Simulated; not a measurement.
# O6Te2, a composed functional: a self-consistent calculation at fixed positions

Program: an electronic-structure code (development build), plane waves with its own PAW datasets. The cell is strained, with displaced atoms. It was generated, and needn't be a real material.

## Input

Lengths are in Å, energies in eV and positions fractional. Keys for the starting density, mixing and convergence are left out.

```yaml
crystal:
  lattice:
    - [2.321543, -4.354741, 0.00523]
    - [-0.00437, 2.80618, -4.063781]
    - [5.208139, 0.006252, 0.009922]
  atoms:
    - { symbol: O, position: [0.093295, 0.738013, 0.759522] }
    - { symbol: O, position: [0.516336, 0.388399, 0.708184] }
    - { symbol: O, position: [0.968512, 0.142135, 0.677523] }
    - { symbol: O, position: [0.968851, 0.252535, 0.203185] }
    - { symbol: O, position: [0.530954, 0.67043, 0.228876] }
    - { symbol: O, position: [0.128276, 0.899514, 0.279235] }
    - { symbol: Te, position: [0.034964, 0.968969, 0.979285] }
    - { symbol: Te, position: [0.028117, 0.536652, 0.471163] }
kpoints:
  mp_grid: { grid: [3, 3, 3], shift: [0, 0, 0] }
magnetization:
  spin_polarized: false
scf:
  occupations: { method: cold, width: 0.0206 }
hamiltonian:
  pseudopotentials: { kind: paw }
  xc:
    exchange: pbe
    correlation: pbe
    exx: { coeff: 0.211, omega: 0.247 }
basis:
  ecutwfc: 420
```

## Result

The hybrid ran on the mesh above. Its free energy and density were then corrected to a 5×5×4 mesh, by adding the change that a PBE run showed between the two meshes.

- Free energy: -17358.1244 eV per cell, -2169.7655 eV per atom (its zero depends on the PAW datasets)
- Valence electrons: 68
- k-points at the start of the run: 14
- Spin: not polarised

Electrons near each atom are the smooth valence density's integral over a sphere (radii in Å: O 0.95, Te 1.40). The spheres may overlap, only waves up to 11 Å⁻¹ are summed, and the values aren't ionic charges.

| Atom | Electrons |
|---|---|
| O 1 | 6.15 |
| O 2 | 5.81 |
| O 3 | 5.73 |
| O 4 | 5.86 |
| O 5 | 5.94 |
| O 6 | 5.96 |
| Te 7 | 16.06 |
| Te 8 | 15.45 |

Long-wave Fourier components of the smooth valence density, as its integral over the cell times exp(-iG·r), in electrons:

| h k l | d, Å | Re | Im |
|---|---|---|---|
| 0 0 1 | 4.377 | -2.04 | -0.95 |
| 1 -1 0 | 4.071 | 4.87 | -4.18 |
| 0 1 0 | 4.063 | 0.59 | 4.76 |
| 1 0 1 | 4.051 | -0.81 | -0.11 |
| 1 0 0 | 3.585 | 27.6 | -6.85 |
| 1 -1 1 | 3.581 | 24.8 | 0.65 |
| 0 1 1 | 3.575 | 22.5 | 1.51 |
| 1 -1 -1 | 2.607 | 7.29 | -3.44 |
| 0 1 -1 | 2.606 | 10.8 | 0.75 |
| 1 0 2 | 2.595 | 14.2 | 3.69 |
| 1 -2 0 | 2.469 | 4.68 | -0.11 |
| 2 -1 1 | 2.467 | 6.84 | -2.66 |
| 1 1 1 | 2.462 | 1.49 | 0.40 |
| 1 0 -1 | 2.241 | -0.11 | -0.16 |

This state isn't known to be the ground state.
